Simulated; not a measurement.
# Re2W2Sn8, r2SCAN: a self-consistent calculation at fixed positions

Program: an electronic-structure code (development build), plane waves with its own PAW datasets. The cell is a known structure type with other elements put in, then strained and with its atoms displaced. It was generated, and needn't be a real material.

## Input

Lengths are in Å, energies in eV and positions fractional. Keys for the starting density, mixing and convergence are left out.

```yaml
crystal:
  lattice:
    - [6.120737, 3.714263, 0.031504]
    - [6.074861, -3.641336, 0.08285]
    - [0.186793, 0.042297, -6.081756]
  atoms:
    - { symbol: Re, position: [0.237304, 0.253959, 0.521136] }
    - { symbol: Re, position: [0.72436, 0.742874, 0.520838] }
    - { symbol: W, position: [0.783044, 0.207879, 0.004393] }
    - { symbol: W, position: [0.211148, 0.789121, 0.011301] }
    - { symbol: Sn, position: [0.385183, 0.910767, 0.71206] }
    - { symbol: Sn, position: [0.079385, 0.614717, 0.306922] }
    - { symbol: Sn, position: [0.620199, 0.10122, 0.302848] }
    - { symbol: Sn, position: [0.897156, 0.37426, 0.713449] }
    - { symbol: Sn, position: [0.12029, 0.109986, 0.243725] }
    - { symbol: Sn, position: [0.902406, 0.895107, 0.807761] }
    - { symbol: Sn, position: [0.404969, 0.38832, 0.756446] }
    - { symbol: Sn, position: [0.58085, 0.593533, 0.187909] }
kpoints:
  mp_grid: { grid: [3, 3, 3], shift: [0.0, 0.0, 0.0] }
magnetization:
  spin_polarized: false
scf:
  occupations: { method: fermi_dirac, width: 0.0182 }
  lower_state_search: "off"
hamiltonian:
  pseudopotentials: { kind: paw }
  xc: r2scan
basis:
  ecutwfc: 500
```

## Result

- Free energy: -90850.4902 eV per cell, -7570.8742 eV per atom (its zero depends on the PAW datasets)
- Energy extrapolated to zero smearing: -90850.4844 eV per cell
- Valence electrons: 170
- k-points at the start of the run: 14
- Spin: not polarised

Electrons near each atom are the smooth valence density's integral over a sphere (radii in Å: Re 1.40, W 1.40, Sn 1.40). The spheres may overlap, only waves up to 11 Å⁻¹ are summed, and the values aren't ionic charges.

| Atom | Electrons |
|---|---|
| Re 1 | 14.38 |
| Re 2 | 13.96 |
| W 3 | 13.06 |
| W 4 | 12.94 |
| Sn 5 | 12.71 |
| Sn 6 | 12.47 |
| Sn 7 | 12.49 |
| Sn 8 | 12.67 |
| Sn 9 | 12.71 |
| Sn 10 | 12.84 |
| Sn 11 | 12.45 |
| Sn 12 | 12.39 |

Long-wave Fourier components of the smooth valence density, as its integral over the cell times exp(-iG·r), in electrons:

| h k l | d, Å | Re | Im |
|---|---|---|---|
| 1 0 0 | 6.331 | 4.87 | -0.49 |
| 0 1 0 | 6.265 | 7.14 | -2.72 |
| 1 1 0 | 6.096 | 0.64 | -2.57 |
| 0 0 1 | 6.083 | -5.70 | 3.12 |
| 1 0 1 | 4.437 | 4.34 | 2.45 |
| 0 1 -1 | 4.366 | 2.83 | 3.72 |
| 0 1 1 | 4.362 | 7.56 | 4.26 |
| 1 1 1 | 4.352 | 49.2 | -1.67 |
| 1 0 -1 | 4.337 | 4.16 | 4.44 |
| 1 1 -1 | 4.261 | 47.2 | 4.49 |
| 1 -1 0 | 3.677 | 4.34 | -0.31 |
| 2 1 0 | 3.575 | -2.53 | 4.40 |
| 1 2 0 | 3.539 | 1.29 | 0.29 |
| 1 -1 1 | 3.167 | -14.8 | 0.80 |

This state isn't known to be the ground state.
